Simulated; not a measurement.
# YbTe, PBE: a self-consistent calculation at fixed positions

Program: an electronic-structure code (development build), plane waves with its own PAW datasets. The cell is strained, with displaced atoms. It was generated, and needn't be a real material.

## Input

Lengths are in Å, energies in eV and positions fractional. Keys for the starting density, mixing and convergence are left out.

```yaml
crystal:
  lattice:
    - [0.005766, 3.114791, 3.121778]
    - [3.19776, -0.015296, 3.142841]
    - [3.200161, 3.138254, -0.017697]
  atoms:
    - { symbol: Yb, position: [0.977621, 0.013313, 0.006879] }
    - { symbol: Te, position: [0.495381, 0.514936, 0.493328] }
kpoints:
  mp_grid: { grid: [5, 5, 5], shift: [0.0, 0.5, 0.5] }
magnetization:
  spin_polarized: false
scf:
  occupations: { method: fermi_dirac }
  lower_state_search: "off"
hamiltonian:
  pseudopotentials: { kind: paw }
  xc: pbe
basis:
  ecutwfc: 420
```

## Result

- Free energy: -20778.0392 eV per cell, -10389.0196 eV per atom (its zero depends on the PAW datasets)
- Energy extrapolated to zero smearing: -20778.0156 eV per cell
- Valence electrons: 40
- k-points at the start of the run: 63
- Spin: not polarised

Electrons near each atom are the smooth valence density's integral over a sphere (radii in Å: Yb 1.40, Te 1.40). The spheres may overlap, only waves up to 11 Å⁻¹ are summed, and the values aren't ionic charges.

| Atom | Electrons |
|---|---|
| Yb 1 | 22.02 |
| Te 2 | 14.26 |

Long-wave Fourier components of the smooth valence density, as the integral over the cell of the density times exp(-iG·r), in electrons:

| h k l | d, Å | Re | Im |
|---|---|---|---|
| 0 0 1 | 3.662 | 7.20 | -1.26 |
| 0 1 0 | 3.658 | 7.19 | -0.49 |
| 1 1 1 | 3.634 | 7.20 | 0.50 |
| 1 0 0 | 3.626 | 7.03 | 2.24 |
| 0 1 1 | 3.196 | 26.9 | -2.68 |
| 1 1 0 | 3.141 | 26.6 | 0.33 |
| 1 0 1 | 3.134 | 26.5 | 2.33 |
| 1 2 1 | 2.241 | 20.2 | -1.74 |
| 1 1 2 | 2.241 | 20.3 | -0.26 |
| 1 0 -1 | 2.239 | 20.0 | 2.36 |
| 1 -1 0 | 2.235 | 19.8 | 3.81 |
| 0 1 -1 | 2.232 | 20.1 | -1.47 |
| 2 1 1 | 2.205 | 19.8 | 2.07 |
| 0 1 2 | 1.924 | 5.72 | -1.89 |

This state isn't known to be the ground state.
